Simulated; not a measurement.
# La2Au2Ge2, PBE0: a self-consistent calculation at fixed positions

Program: an electronic-structure code (development build), plane waves with its own PAW datasets. The cell is strained, with displaced atoms. It was generated, and needn't be a real material.

## Input

Lengths are in Å, energies in eV and positions fractional. Keys for the starting density, mixing and convergence are left out.

```yaml
crystal:
  lattice:
    - [4.464397, 0.047519, 0.02278]
    - [-2.191046, 3.826024, -0.036279]
    - [0.041662, -0.052562, 7.968614]
  atoms:
    - { symbol: La, position: [0.013055, 0.037745, 0.002476] }
    - { symbol: La, position: [0.017964, 0.022937, 0.513971] }
    - { symbol: Au, position: [0.314918, 0.699448, 0.231894] }
    - { symbol: Au, position: [0.66879, 0.375654, 0.745936] }
    - { symbol: Ge, position: [0.342471, 0.637861, 0.761278] }
    - { symbol: Ge, position: [0.705695, 0.338975, 0.273859] }
kpoints:
  mp_grid: { grid: [3, 3, 1], shift: [0, 0, 0] }
magnetization:
  spin_polarized: false
scf:
  occupations: { method: fermi_dirac }
hamiltonian:
  pseudopotentials: { kind: paw }
  xc: pbe0
basis:
  ecutwfc: 420
```

## Result

The hybrid ran on the mesh above. Its free energy and density were then corrected to a 5×5×3 mesh, by adding the change that a PBE run showed between the two meshes.

- Free energy: -47402.0729 eV per cell, -7900.3455 eV per atom (its zero depends on the PAW datasets)
- Valence electrons: 88
- k-points at the start of the run: 5
- Spin: not polarised

Electrons near each atom are the smooth valence density's integral over a sphere (radii in Å: La 1.40, Au 1.40, Ge 1.40). The spheres may overlap, only waves up to 11 Å⁻¹ are summed, and the values aren't ionic charges.

| Atom | Electrons |
|---|---|
| La 1 | 8.15 |
| La 2 | 8.18 |
| Au 3 | 18.06 |
| Au 4 | 18.12 |
| Ge 5 | 13.32 |
| Ge 6 | 13.17 |

Long-wave Fourier components of the smooth valence density, as the integral over the cell of the density times exp(-iG·r), in electrons:

| h k l | d, Å | Re | Im |
|---|---|---|---|
| 0 0 1 | 7.968 | 0.55 | 0.87 |
| 0 0 2 | 3.984 | -38.2 | -0.29 |
| 1 0 0 | 3.898 | -10.3 | -0.39 |
| 0 1 0 | 3.849 | -16.3 | 0.37 |
| 1 -1 0 | 3.826 | -13.6 | -0.76 |
| 1 0 1 | 3.505 | -5.08 | -7.54 |
| 1 0 -1 | 3.498 | 4.33 | 0.09 |
| 0 1 -1 | 3.484 | -4.86 | 9.35 |
| 1 -1 1 | 3.470 | 3.31 | 14.5 |
| 0 1 1 | 3.448 | 4.94 | -3.02 |
| 1 -1 -1 | 3.428 | -3.68 | -6.71 |
| 1 0 2 | 2.790 | 20.4 | -2.18 |
| 0 1 -2 | 2.787 | 25.2 | -1.34 |
| 1 0 -2 | 2.783 | 27.2 | -0.27 |

This state isn't known to be the ground state.
